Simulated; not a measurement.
# Mn2Pd, HSE06: a self-consistent calculation at fixed positions

Program: an electronic-structure code (development build), plane waves with its own PAW datasets. The cell is a known structure type with other elements put in, then strained and with its atoms displaced. It was generated, and needn't be a real material.

## Input

Lengths are in Å, energies in eV and positions fractional. Keys for the starting density, mixing and convergence are left out.

```yaml
crystal:
  lattice:
    - [0.007688, 3.153075, 0.006831]
    - [3.165057, 0.007688, -0.000105]
    - [1.586508, 1.571619, -4.05989]
  atoms:
    - { symbol: Mn, position: [0.318814, 0.352043, 0.304402], spin: 4.5 }
    - { symbol: Mn, position: [0.652454, 0.599524, 0.669037], spin: -4.5 }
    - { symbol: Pd, position: [0.058289, 0.019749, 0.950764], spin: 1.0 }
kpoints:
  mp_grid: { grid: [4, 4, 3], shift: [0, 0, 0] }
magnetization:
  spin_polarized: true
scf:
  occupations: { method: cold, width: 0.0155 }
hamiltonian:
  pseudopotentials: { kind: paw }
  xc: hse06
basis:
  ecutwfc: 420
```

## Result

The hybrid ran on the mesh above. Its free energy and density were then corrected to a 6×6×5 mesh, by adding the change that a PBE run showed between the two meshes.

- Free energy: -14771.8321 eV per cell, -4923.9440 eV per atom (its zero depends on the PAW datasets)
- Valence electrons: 48
- k-points at the start of the run: 26
- Spin: collinear
- Total spin moment of the cell: about 0.1 μB

Electrons near each atom are the smooth valence density's integral over a sphere (radii in Å: Mn 1.40, Pd 1.40). The spheres may overlap, only waves up to 11 Å⁻¹ are summed, and the values aren't ionic charges. The spin moments are the program's own, from other spheres that don't overlap.

| Atom | Electrons | Spin moment, μB |
|---|---|---|
| Mn 1 | 14.45 | 4.11 |
| Mn 2 | 14.68 | -3.84 |
| Pd 3 | 17.82 | -0.04 |

Long-wave Fourier components of the smooth valence density, as its integral over the cell times exp(-iG·r), in electrons:

| h k l | d, Å | Re | Im |
|---|---|---|---|
| 0 0 1 | 4.063 | 3.54 | 3.51 |
| 0 1 1 | 2.949 | 4.50 | 0.47 |
| 0 1 0 | 2.949 | -2.98 | -3.65 |
| 1 0 0 | 2.944 | 0.59 | -5.07 |
| 1 0 1 | 2.935 | -0.25 | -2.74 |
| 1 1 1 | 2.239 | 24.1 | 3.70 |
| 1 -1 0 | 2.228 | 24.3 | -3.04 |
| 1 0 -1 | 2.059 | 21.3 | -4.71 |
| 0 1 2 | 2.058 | 21.4 | 8.48 |
| 0 1 -1 | 2.058 | 21.3 | -2.25 |
| 1 0 2 | 2.050 | 22.0 | 5.74 |
| 0 0 2 | 2.032 | -3.77 | 2.69 |
| 1 1 0 | 1.964 | 2.69 | -4.25 |
| 1 1 2 | 1.959 | -0.49 | -2.37 |

This state isn't known to be the ground state.
